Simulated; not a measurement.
# Pt6V2, a composed functional: a self-consistent calculation at fixed positions

Program: an electronic-structure code (development build), plane waves with its own PAW datasets. The cell is disordered. It was generated, and needn't be a real material.

## Input

Lengths are in Å, energies in eV and positions fractional. Keys for the starting density, mixing and convergence are left out.

```yaml
crystal:
  lattice:
    - [5.49708, -0.606713, 0.415423]
    - [-0.036789, 3.985143, 0.852754]
    - [0.146984, 0.261102, 5.514924]
  atoms:
    - { symbol: Pt, position: [0.279094, 0.345075, 0.178577] }
    - { symbol: Pt, position: [0.570878, 0.691956, 0.793043] }
    - { symbol: Pt, position: [0.511833, 0.859436, 0.228407] }
    - { symbol: Pt, position: [0.203204, 0.912689, 0.931085] }
    - { symbol: V, position: [0.837647, 0.378887, 0.099995] }
    - { symbol: V, position: [0.20021, 0.481763, 0.609243] }
    - { symbol: Pt, position: [0.954431, 0.972694, 0.525399] }
    - { symbol: Pt, position: [0.60963, 0.285663, 0.538666] }
kpoints:
  mp_grid: { grid: [4, 5, 4], shift: [0.0, 0.0, 0.0] }
magnetization:
  spin_polarized: false
scf:
  occupations: { method: tetrahedron }
  lower_state_search: "off"
hamiltonian:
  pseudopotentials: { kind: paw }
  xc: { exchange: pbe, correlation: lda }
basis:
  ecutwfc: 420
```

## Result

- Free energy: -81554.2682 eV per cell, -10194.2835 eV per atom (its zero depends on the PAW datasets)
- Valence electrons: 134
- k-points at the start of the run: 42
- Spin: not polarised

Electrons near each atom are the smooth valence density's integral over a sphere (radii in Å: Pt 1.40, V 1.40). The spheres may overlap, only waves up to 11 Å⁻¹ are summed, and the values aren't ionic charges.

| Atom | Electrons |
|---|---|
| Pt 1 | 17.74 |
| Pt 2 | 17.70 |
| Pt 3 | 17.55 |
| Pt 4 | 17.54 |
| V 5 | 12.29 |
| V 6 | 12.57 |
| Pt 7 | 17.46 |
| Pt 8 | 17.56 |

Long-wave Fourier components of the smooth valence density, as its integral over the cell times exp(-iG·r), in electrons:

| h k l | d, Å | Re | Im |
|---|---|---|---|
| 1 0 0 | 5.474 | -15.2 | -9.04 |
| 0 0 1 | 5.298 | -2.88 | -1.15 |
| 1 0 1 | 4.073 | -6.21 | -9.80 |
| 0 1 0 | 3.908 | 0.85 | 0.00 |
| 0 1 1 | 3.644 | -15.6 | 9.40 |
| 1 0 -1 | 3.587 | -0.66 | -16.1 |
| 1 -1 0 | 3.395 | 5.90 | 8.47 |
| 1 -1 -1 | 3.082 | -14.1 | -12.5 |
| 1 1 0 | 3.002 | 8.73 | -7.37 |
| 1 1 1 | 2.987 | -10.5 | -13.4 |
| 0 1 -1 | 2.807 | 10.8 | 10.7 |
| 2 0 0 | 2.737 | -1.08 | -13.2 |
| 1 -1 1 | 2.678 | -2.40 | 3.21 |
| 0 0 2 | 2.649 | 4.12 | -19.9 |

This state isn't known to be the ground state.
